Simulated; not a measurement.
# P3Ag3Ca3, PBEsol: a self-consistent calculation at fixed positions

Program: an electronic-structure code (development build), plane waves with its own PAW datasets. The cell is strained, with displaced atoms. It was generated, and needn't be a real material.

## Input

Lengths are in Å, energies in eV and positions fractional. Keys for the starting density, mixing and convergence are left out.

```yaml
crystal:
  lattice:
    - [7.180368, -0.100187, 0.027415]
    - [-3.676948, 6.079921, -0.048126]
    - [0.016243, -0.023547, 4.335366]
  atoms:
    - { symbol: P, position: [0.336045, 0.654535, 0.024112] }
    - { symbol: P, position: [0.649251, 0.349071, 0.047748] }
    - { symbol: Ag, position: [0.254238, 0.002578, 0.928393] }
    - { symbol: Ag, position: [0.762202, 0.770161, 0.031027] }
    - { symbol: Ag, position: [0.973999, 0.241614, 0.984591] }
    - { symbol: Ca, position: [0.581457, 0.007615, 0.506644] }
    - { symbol: Ca, position: [0.434168, 0.455833, 0.501185] }
    - { symbol: Ca, position: [0.967984, 0.546409, 0.536393] }
    - { symbol: P, position: [0.971378, 0.978237, 0.46271] }
kpoints:
  mp_grid: { grid: [3, 3, 4], shift: [0.5, 0.5, 0.0] }
magnetization:
  spin_polarized: false
scf:
  occupations: { method: fermi_dirac }
  lower_state_search: "off"
hamiltonian:
  pseudopotentials: { kind: paw }
  xc: pbesol
basis:
  ecutwfc: 420
```

## Result

- Free energy: -30174.1546 eV per cell, -3352.6838 eV per atom (its zero depends on the PAW datasets)
- Energy extrapolated to zero smearing: -30174.1501 eV per cell
- Valence electrons: 102
- k-points at the start of the run: 19
- Spin: not polarised

Electrons near each atom are the smooth valence density's integral over a sphere (radii in Å: P 1.39, Ag 1.40, Ca 1.40). The spheres may overlap, only waves up to 11 Å⁻¹ are summed, and the values aren't ionic charges.

| Atom | Electrons |
|---|---|
| P 1 | 4.41 |
| P 2 | 4.47 |
| Ag 3 | 18.01 |
| Ag 4 | 18.21 |
| Ag 5 | 18.05 |
| Ca 6 | 8.48 |
| Ca 7 | 8.51 |
| Ca 8 | 8.48 |
| P 9 | 4.44 |

Long-wave Fourier components of the smooth valence density, as the integral over the cell of the density times exp(-iG·r), in electrons:

| h k l | d, Å | Re | Im |
|---|---|---|---|
| 1 -1 0 | 6.246 | 9.51 | 1.70 |
| 1 0 0 | 6.092 | 10.4 | 5.61 |
| 0 1 0 | 6.028 | 11.7 | -0.08 |
| 0 0 1 | 4.335 | 26.1 | 5.06 |
| 2 -1 0 | 3.589 | -17.1 | 16.5 |
| 1 -1 1 | 3.582 | 17.9 | -3.58 |
| 1 -2 0 | 3.550 | -11.9 | -20.6 |
| 1 -1 -1 | 3.541 | 7.61 | 5.62 |
| 0 1 -1 | 3.538 | 12.1 | -5.24 |
| 1 0 1 | 3.533 | 23.4 | 3.14 |
| 1 0 -1 | 3.531 | 6.22 | -1.25 |
| 0 1 1 | 3.501 | 19.2 | 4.27 |
| 1 1 0 | 3.465 | -10.9 | -15.8 |
| 2 -2 0 | 3.123 | -1.52 | 0.33 |

This state isn't known to be the ground state.
